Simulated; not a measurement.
# Hg2In4Se8, a composed functional: a self-consistent calculation at fixed positions

Program: an electronic-structure code (development build), plane waves with its own PAW datasets. The cell is a known structure type with other elements put in, at an estimated volume. It was generated, and needn't be a real material.

## Input

Lengths are in Å, energies in eV and positions fractional. Keys for the starting density, mixing and convergence are left out.

```yaml
crystal:
  lattice:
    - [0.0, 5.595933, 5.595933]
    - [5.595933, 0.0, 5.595933]
    - [5.595933, 5.595933, 0.0]
  atoms:
    - { symbol: Hg, position: [0.0, 0.0, 0.0] }
    - { symbol: Hg, position: [0.25, 0.25, 0.25] }
    - { symbol: In, position: [0.625, 0.625, 0.625] }
    - { symbol: In, position: [0.125, 0.625, 0.625] }
    - { symbol: In, position: [0.625, 0.625, 0.125] }
    - { symbol: In, position: [0.625, 0.125, 0.625] }
    - { symbol: Se, position: [0.388, 0.388, 0.388] }
    - { symbol: Se, position: [0.414, 0.862, 0.862] }
    - { symbol: Se, position: [0.388, 0.388, 0.836] }
    - { symbol: Se, position: [0.862, 0.414, 0.862] }
    - { symbol: Se, position: [0.836, 0.388, 0.388] }
    - { symbol: Se, position: [0.862, 0.862, 0.862] }
    - { symbol: Se, position: [0.388, 0.836, 0.388] }
    - { symbol: Se, position: [0.862, 0.862, 0.414] }
kpoints:
  mp_grid: { grid: [3, 3, 3], shift: [0.0, 0.0, 0.0] }
magnetization:
  spin_polarized: false
scf:
  occupations: { method: fermi_dirac }
  lower_state_search: "off"
hamiltonian:
  pseudopotentials: { kind: paw }
  xc: { exchange: { rpbe: 0.36, b88: 0.64 }, correlation: pbe }
basis:
  ecutwfc: 420
```

## Result

- Free energy: -93976.2715 eV per cell, -6712.5908 eV per atom (its zero depends on the PAW datasets)
- Energy extrapolated to zero smearing: -93976.2526 eV per cell
- Valence electrons: 220
- k-points at the start of the run: 4
- Spin: not polarised

Electrons near each atom are the smooth valence density's integral over a sphere (radii in Å: Hg 1.40, In 1.40, Se 1.40). The spheres may overlap, only waves up to 11 Å⁻¹ are summed, and the values aren't ionic charges.

| Atom | Electrons |
|---|---|
| Hg 1 | 18.58 |
| Hg 2 | 18.58 |
| In 3 | 11.56 |
| In 4 | 11.56 |
| In 5 | 11.56 |
| In 6 | 11.56 |
| Se 7 | 15.11 |
| Se 8 | 15.11 |
| Se 9 | 15.11 |
| Se 10 | 15.11 |
| Se 11 | 15.11 |
| Se 12 | 15.11 |
| Se 13 | 15.11 |
| Se 14 | 15.11 |

Long-wave Fourier components of the smooth valence density, as the integral over the cell of the density times exp(-iG·r), in electrons:

| h k l | d, Å | Re | Im |
|---|---|---|---|
| 0 0 1 | 6.462 | -8.10 | 8.10 |
| 0 1 0 | 6.462 | -8.10 | 8.10 |
| 1 0 0 | 6.462 | -8.10 | 8.10 |
| 1 1 1 | 6.462 | -8.10 | -8.10 |
| 0 1 -1 | 3.957 | 32.6 | 0.00 |
| 1 0 -1 | 3.957 | 32.6 | 0.00 |
| 1 1 2 | 3.957 | 32.6 | 0.00 |
| 1 -1 0 | 3.957 | 32.6 | 0.00 |
| 1 2 1 | 3.957 | 32.6 | 0.00 |
| 2 1 1 | 3.957 | 32.6 | 0.00 |
| 0 1 2 | 3.374 | 22.5 | 22.5 |
| 0 2 1 | 3.374 | 22.5 | 22.5 |
| 1 0 2 | 3.374 | 22.5 | 22.5 |
| 1 -1 1 | 3.374 | 22.5 | -22.5 |

This state isn't known to be the ground state.
